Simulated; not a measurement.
# Ge6Sn2, a composed functional: a self-consistent calculation at fixed positions

Program: an electronic-structure code (development build), plane waves with its own PAW datasets. The cell is a known structure type with other elements put in, then strained and with its atoms displaced. It was generated, and needn't be a real material.

## Input

Lengths are in Å, energies in eV and positions fractional. Keys for the starting density, mixing and convergence are left out.

```yaml
crystal:
  lattice:
    - [5.919543, 0.004958, -0.004578]
    - [0.003901, 4.69634, 0.026771]
    - [-0.003952, 0.029374, 5.102945]
  atoms:
    - { symbol: Ge, position: [0.00131, 0.519469, 0.668141] }
    - { symbol: Ge, position: [0.465088, 0.974204, 0.318261] }
    - { symbol: Sn, position: [0.999153, 0.018028, 0.314154] }
    - { symbol: Sn, position: [0.475607, 0.490792, 0.665707] }
    - { symbol: Ge, position: [0.254771, 0.013125, 0.842104] }
    - { symbol: Ge, position: [0.765924, 0.993708, 0.858694] }
    - { symbol: Ge, position: [0.753377, 0.481739, 0.151796] }
    - { symbol: Ge, position: [0.245515, 0.497898, 0.155674] }
kpoints:
  mp_grid: { grid: [3, 4, 4], shift: [0.5, 0.0, 0.0] }
magnetization:
  spin_polarized: false
scf:
  occupations: { method: fermi_dirac }
  lower_state_search: "off"
hamiltonian:
  pseudopotentials: { kind: paw }
  xc: { exchange: r2scan, correlation: pbe }
basis:
  ecutwfc: 500
```

## Result

- Free energy: -37884.7202 eV per cell, -4735.5900 eV per atom (its zero depends on the PAW datasets)
- Energy extrapolated to zero smearing: -37884.6699 eV per cell
- Valence electrons: 112
- k-points at the start of the run: 26
- Spin: not polarised

Electrons near each atom are the smooth valence density's integral over a sphere (radii in Å: Ge 1.40, Sn 1.40). The spheres may overlap, only waves up to 11 Å⁻¹ are summed, and the values aren't ionic charges.

| Atom | Electrons |
|---|---|
| Ge 1 | 12.85 |
| Ge 2 | 12.93 |
| Sn 3 | 12.37 |
| Sn 4 | 12.32 |
| Ge 5 | 12.97 |
| Ge 6 | 12.89 |
| Ge 7 | 12.88 |
| Ge 8 | 12.96 |

Long-wave Fourier components of the smooth valence density, as its integral over the cell times exp(-iG·r), in electrons:

| h k l | d, Å | Re | Im |
|---|---|---|---|
| 1 0 0 | 5.920 | 1.92 | -4.62 |
| 0 0 1 | 5.103 | 6.81 | -1.49 |
| 0 1 0 | 4.696 | -0.08 | -0.53 |
| 1 0 -1 | 3.868 | 1.11 | 0.86 |
| 1 0 1 | 3.862 | 0.73 | 4.88 |
| 1 1 0 | 3.682 | -1.85 | -1.53 |
| 1 -1 0 | 3.676 | -2.03 | 0.20 |
| 0 1 1 | 3.475 | 1.54 | -2.31 |
| 0 1 -1 | 3.436 | 3.04 | -1.01 |
| 1 1 1 | 2.997 | -4.57 | -0.60 |
| 1 -1 -1 | 2.997 | 0.23 | -2.00 |
| 1 1 -1 | 2.974 | 7.23 | 2.63 |
| 1 -1 1 | 2.969 | 3.31 | 3.23 |
| 2 0 0 | 2.960 | -4.13 | 8.77 |

This state isn't known to be the ground state.
